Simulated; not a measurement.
# K2Si2S8Ce2, r2SCAN: a self-consistent calculation at fixed positions

Program: an electronic-structure code (development build), plane waves with its own PAW datasets. The cell is a crystal's, with a point defect. It was generated, and needn't be a real material.

## Input

Lengths are in Å, energies in eV and positions fractional. Keys for the starting density, mixing and convergence are left out.

```yaml
crystal:
  lattice:
    - [6.547844, 0.009464, -0.169917]
    - [0.009567, 6.51549, 0.002391]
    - [-2.840669, -0.000793, 8.183614]
  atoms:
    - { symbol: K, position: [0.719454, 0.238765, 0.932857] }
    - { symbol: K, position: [0.292482, 0.758656, 0.066482] }
    - { symbol: Si, position: [0.987193, 0.014642, 0.273483] }
    - { symbol: S, position: [0.00183, 0.490289, 0.724939] }
    - { symbol: S, position: [0.991423, 0.992853, 0.714602] }
    - { symbol: S, position: [0.998771, 0.502478, 0.269104] }
    - { symbol: Ce, position: [0.761598, 0.249698, 0.449382] }
    - { symbol: Ce, position: [0.218888, 0.75105, 0.548306] }
    - { symbol: Si, position: [0.208186, 0.236812, 0.321908] }
    - { symbol: S, position: [0.792863, 0.74689, 0.690504] }
    - { symbol: S, position: [0.39573, 0.252027, 0.153052] }
    - { symbol: S, position: [0.595895, 0.751732, 0.844668] }
    - { symbol: S, position: [0.38587, 0.248142, 0.56222] }
    - { symbol: S, position: [0.607383, 0.750291, 0.440371] }
kpoints:
  mp_grid: { grid: [3, 3, 3], shift: [0.0, 0.0, 0.5] }
magnetization:
  spin_polarized: false
scf:
  occupations: { method: fermi_dirac }
  lower_state_search: standard
hamiltonian:
  pseudopotentials: { kind: paw }
  xc: r2scan
basis:
  ecutwfc: 500
```

## Result

- Free energy: -24800.3526 eV per cell, -1771.4538 eV per atom (its zero depends on the PAW datasets)
- Energy extrapolated to zero smearing: -24800.1827 eV per cell
- Valence electrons: 98
- k-points at the start of the run: 14
- Spin: not polarised

Electrons near each atom are the smooth valence density's integral over a sphere (radii in Å: K 1.40, Si 1.40, S 1.32, Ce 1.40). The spheres may overlap, only waves up to 11 Å⁻¹ are summed, and the values aren't ionic charges.

| Atom | Electrons |
|---|---|
| K 1 | 7.83 |
| K 2 | 7.82 |
| Si 3 | 3.64 |
| S 4 | 5.45 |
| S 5 | 5.55 |
| S 6 | 5.44 |
| Ce 7 | 9.25 |
| Ce 8 | 9.25 |
| Si 9 | 4.42 |
| S 10 | 5.87 |
| S 11 | 5.38 |
| S 12 | 5.37 |
| S 13 | 5.54 |
| S 14 | 5.42 |

Long-wave Fourier components of the smooth valence density, as its integral over the cell times exp(-iG·r), in electrons:

| h k l | d, Å | Re | Im |
|---|---|---|---|
| 0 0 1 | 8.107 | -15.1 | 3.57 |
| 0 1 0 | 6.516 | -0.63 | 1.45 |
| 1 0 0 | 6.130 | 3.34 | 2.14 |
| 1 0 -1 | 6.014 | 2.84 | -3.03 |
| 0 1 1 | 5.081 | -9.41 | 1.11 |
| 0 1 -1 | 5.077 | 10.2 | -2.18 |
| 1 1 0 | 4.471 | 9.30 | 0.77 |
| 1 -1 0 | 4.458 | -13.3 | -0.21 |
| 1 1 -1 | 4.424 | 2.51 | -1.07 |
| 1 -1 -1 | 4.414 | -2.17 | -1.69 |
| 1 0 1 | 4.226 | -13.3 | 1.79 |
| 1 0 -2 | 4.113 | 4.43 | -0.18 |
| 0 0 2 | 4.054 | 5.38 | -2.21 |
| 1 1 1 | 3.549 | 1.94 | -0.86 |

This state isn't known to be the ground state.
